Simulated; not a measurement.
# Cs2PdAuCl6, a composed functional: a self-consistent calculation at fixed positions

Program: an electronic-structure code (development build), plane waves with its own PAW datasets. The cell is a known structure type with other elements put in, then strained and with its atoms displaced. It was generated, and needn't be a real material.

## Input

Lengths are in Å, energies in eV and positions fractional. Keys for the starting density, mixing and convergence are left out.

```yaml
crystal:
  lattice:
    - [0.040386, 5.186266, 5.167692]
    - [5.142155, 0.041136, 5.166943]
    - [5.141388, 5.18475, 0.041903]
  atoms:
    - { symbol: Cs, position: [0.246022, 0.226687, 0.24278] }
    - { symbol: Cs, position: [0.740852, 0.782833, 0.740238] }
    - { symbol: Pd, position: [0.483009, 0.502908, 0.503567] }
    - { symbol: Au, position: [0.001888, 0.014132, 0.017118] }
    - { symbol: Cl, position: [0.780864, 0.271999, 0.193412] }
    - { symbol: Cl, position: [0.2367, 0.765151, 0.258325] }
    - { symbol: Cl, position: [0.226542, 0.779448, 0.735979] }
    - { symbol: Cl, position: [0.753522, 0.26256, 0.745273] }
    - { symbol: Cl, position: [0.229884, 0.238405, 0.746654] }
    - { symbol: Cl, position: [0.72834, 0.788859, 0.207962] }
kpoints:
  mp_grid: { grid: [3, 3, 3], shift: [0.0, 0.0, 0.5] }
magnetization:
  spin_polarized: false
scf:
  occupations: { method: fermi_dirac }
  lower_state_search: "off"
hamiltonian:
  pseudopotentials: { kind: paw }
  xc: { exchange: { b88: 0.43, slater: 0.57 }, correlation: pbe }
basis:
  ecutwfc: 420
```

## Result

- Free energy: -37242.7195 eV per cell, -3724.2719 eV per atom (its zero depends on the PAW datasets)
- Energy extrapolated to zero smearing: -37242.6654 eV per cell
- Valence electrons: 97
- k-points at the start of the run: 14
- Spin: not polarised

Electrons near each atom are the smooth valence density's integral over a sphere (radii in Å: Cs 1.40, Pd 1.40, Au 1.40, Cl 1.28). The spheres may overlap, only waves up to 11 Å⁻¹ are summed, and the values aren't ionic charges.

| Atom | Electrons |
|---|---|
| Cs 1 | 6.68 |
| Cs 2 | 6.67 |
| Pd 3 | 16.90 |
| Au 4 | 17.89 |
| Cl 5 | 6.26 |
| Cl 6 | 6.19 |
| Cl 7 | 6.11 |
| Cl 8 | 6.12 |
| Cl 9 | 6.20 |
| Cl 10 | 6.12 |

Long-wave Fourier components of the smooth valence density, as its integral over the cell times exp(-iG·r), in electrons:

| h k l | d, Å | Re | Im |
|---|---|---|---|
| 1 1 1 | 5.987 | -1.45 | -4.41 |
| 1 0 0 | 5.925 | 3.07 | -1.89 |
| 0 1 0 | 5.924 | 5.08 | -1.43 |
| 0 0 1 | 5.923 | 2.89 | -0.82 |
| 1 0 1 | 5.165 | 29.3 | 3.24 |
| 1 1 0 | 5.146 | 30.0 | -3.52 |
| 0 1 1 | 5.121 | 30.1 | -5.09 |
| 2 1 1 | 3.660 | 25.7 | -2.12 |
| 1 1 2 | 3.651 | 25.1 | -1.35 |
| 1 2 1 | 3.645 | 25.1 | -4.16 |
| 0 1 -1 | 3.631 | 25.6 | -1.02 |
| 1 -1 0 | 3.623 | 25.5 | 2.87 |
| 1 0 -1 | 3.616 | 26.4 | 5.35 |
| 2 1 2 | 3.127 | -0.73 | -5.93 |

This state isn't known to be the ground state.
